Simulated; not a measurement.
# H4Mg2, ωPBEh: a self-consistent calculation at fixed positions

Program: an electronic-structure code (development build), plane waves with its own PAW datasets. The cell matches entry 4124639 of the Crystallography Open Database, at 0.978 times its volume per atom.

## Input

Lengths are in Å, energies in eV and positions fractional. Keys for the starting density, mixing and convergence are left out.

```yaml
crystal:
  lattice:
    - [4.483676, 0.0, 0.0]
    - [0.0, 4.483676, 0.0]
    - [0.0, 0.0, 2.998349]
  atoms:
    - { symbol: H, position: [0.306, 0.306, 0.0] }
    - { symbol: H, position: [0.194, 0.806, 0.5] }
    - { symbol: H, position: [0.694, 0.694, 0.0] }
    - { symbol: H, position: [0.806, 0.194, 0.5] }
    - { symbol: Mg, position: [0.0, 0.0, 0.0] }
    - { symbol: Mg, position: [0.5, 0.5, 0.5] }
kpoints:
  mp_grid: { grid: [3, 3, 4], shift: [0, 0, 0] }
magnetization:
  spin_polarized: false
scf:
  occupations: { method: fermi_dirac }
hamiltonian:
  pseudopotentials: { kind: paw }
  xc: wpbeh
basis:
  ecutwfc: 420
```

## Result

The hybrid ran on the mesh above. Its free energy and density were then corrected to a 4×4×6 mesh, by adding the change that a PBE run showed between the two meshes.

- Free energy: -3914.2365 eV per cell, -652.3727 eV per atom (its zero depends on the PAW datasets)
- Valence electrons: 24
- k-points at the start of the run: 9
- Spin: not polarised

Electrons near each atom are the smooth valence density's integral over a sphere (radii in Å: H 0.66, Mg 1.40). The spheres may overlap, only waves up to 11 Å⁻¹ are summed, and the values aren't ionic charges.

| Atom | Electrons |
|---|---|
| H 1 | 0.71 |
| H 2 | 0.71 |
| H 3 | 0.71 |
| H 4 | 0.71 |
| Mg 5 | 9.07 |
| Mg 6 | 9.07 |

Long-wave Fourier components of the smooth valence density, as its integral over the cell times exp(-iG·r), in electrons:

| h k l | d, Å | Re | Im |
|---|---|---|---|
| 1 1 0 | 3.170 | 14.8 | 0.00 |
| 1 -1 0 | 3.170 | 14.8 | 0.00 |
| 0 1 1 | 2.492 | 12.0 | 0.00 |
| 0 1 -1 | 2.492 | 12.0 | 0.00 |
| 1 0 1 | 2.492 | 12.0 | 0.00 |
| 1 0 -1 | 2.492 | 12.0 | 0.00 |
| 0 2 0 | 2.242 | 10.5 | 0.00 |
| 2 0 0 | 2.242 | 10.5 | 0.00 |
| 1 1 1 | 2.179 | -2.10 | 0.00 |
| 1 1 -1 | 2.179 | -2.10 | 0.00 |
| 1 -1 1 | 2.179 | 2.10 | 0.00 |
| 1 -1 -1 | 2.179 | 2.10 | 0.00 |
| 1 2 0 | 2.005 | 1.26 | 0.00 |
| 1 -2 0 | 2.005 | -1.26 | 0.00 |

This state isn't known to be the ground state.
